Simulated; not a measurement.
# F2S2Er2, PBE +U with spin-orbit coupling: a self-consistent calculation at fixed positions

Program: an electronic-structure code (development build), plane waves with its own PAW datasets. The cell matches entry 1532174 of the Crystallography Open Database, at 0.987 times its volume per atom.

## Input

Lengths are in Å, energies in eV and positions fractional. Keys for the starting density, mixing and convergence are left out.

```yaml
crystal:
  lattice:
    - [3.729519, 0.0, 0.0]
    - [0.0, 3.729519, 0.0]
    - [0.0, 0.0, 6.783242]
  atoms:
    - { symbol: F, position: [0.75, 0.25, 0.0] }
    - { symbol: F, position: [0.25, 0.75, 0.0] }
    - { symbol: S, position: [0.25, 0.25, 0.6449] }
    - { symbol: S, position: [0.75, 0.75, 0.3551] }
    - { symbol: Er, position: [0.25, 0.25, 0.22864], spin: 3, spin_axis: [0.0, 0.0, 1.0] }
    - { symbol: Er, position: [0.75, 0.75, 0.77136], spin: -3, spin_axis: [0.0, 0.0, 1.0] }
kpoints:
  mp_grid: { grid: [5, 5, 3], shift: [0.0, 0.0, 0.5] }
magnetization:
  noncollinear: true
  spin_orbit: true
scf:
  occupations: { method: fermi_dirac }
hamiltonian:
  pseudopotentials: { kind: paw_fr }
  xc: pbe
  hubbard:
    projectors: all-electron-ortho-atomic
    sites: [{ species: Er, l: f, u_eff: 2.28 }]
basis:
  ecutwfc: 420
```

## Result

- Free energy: -27634.4506 eV per cell, -4605.7418 eV per atom (its zero depends on the PAW datasets)
- Energy extrapolated to zero smearing: -27634.4301 eV per cell
- Valence electrons: 70
- k-points at the start of the run: 75 (the crystal's symmetry wasn't imposed)
- Spin: spinor wavefunctions
- Total spin moment of the cell: about (0.0, -2.3, 0.0) μB

Electrons near each atom are the smooth valence density's integral over a sphere (radii in Å: F 0.96, S 1.32, Er 1.40). The spheres may overlap, only waves up to 11 Å⁻¹ are summed, and the values aren't ionic charges. The spin moments are the program's own, under a smooth weight round each atom that overlaps its neighbours', so an atom can show some of a neighbour's spin and they needn't add up to the total.

| Atom | Electrons | Spin moment (x, y, z), μB |
|---|---|---|
| F 1 | 6.74 | 0.00, -0.02, 0.00 |
| F 2 | 6.74 | 0.00, -0.02, 0.00 |
| S 3 | 5.47 | 0.00, -0.01, -0.01 |
| S 4 | 5.47 | 0.00, -0.01, 0.01 |
| Er 5 | 19.80 | 0.00, -1.12, 2.24 |
| Er 6 | 19.80 | 0.00, -1.12, -2.24 |

Eigenvalues of the Hubbard occupation matrices (spin and orbital together):

- Er 5 4f: 0.03 0.05 0.06 1.00 1.00 1.00 1.00 1.00 1.00 1.00 1.00 1.00 1.00 1.00
- Er 6 4f: 0.03 0.05 0.06 1.00 1.00 1.00 1.00 1.00 1.00 1.00 1.00 1.00 1.00 1.00

Long-wave Fourier components of the smooth valence density, as its integral over the cell times exp(-iG·r), in electrons:

| h k l | d, Å | Re | Im |
|---|---|---|---|
| 0 0 1 | 6.783 | 12.2 | 0.00 |
| 0 0 2 | 3.392 | -19.9 | 0.00 |
| 0 1 1 | 3.268 | -25.1 | 0.02 |
| 0 1 -1 | 3.268 | 25.1 | -0.02 |
| 1 0 1 | 3.268 | -25.1 | 0.00 |
| 1 0 -1 | 3.268 | 25.1 | 0.00 |
| 1 1 0 | 2.637 | -20.2 | 0.02 |
| 1 -1 0 | 2.637 | 20.2 | 0.02 |
| 0 1 2 | 2.509 | -10.2 | 0.00 |
| 0 1 -2 | 2.509 | 10.2 | 0.00 |
| 1 0 2 | 2.509 | -10.2 | 0.00 |
| 1 0 -2 | 2.509 | 10.2 | 0.00 |
| 1 1 1 | 2.458 | 8.48 | 0.00 |
| 1 1 -1 | 2.458 | 8.48 | 0.00 |

This state isn't known to be the ground state. An open f shell has many self-consistent states, and a run often ends in a higher one.
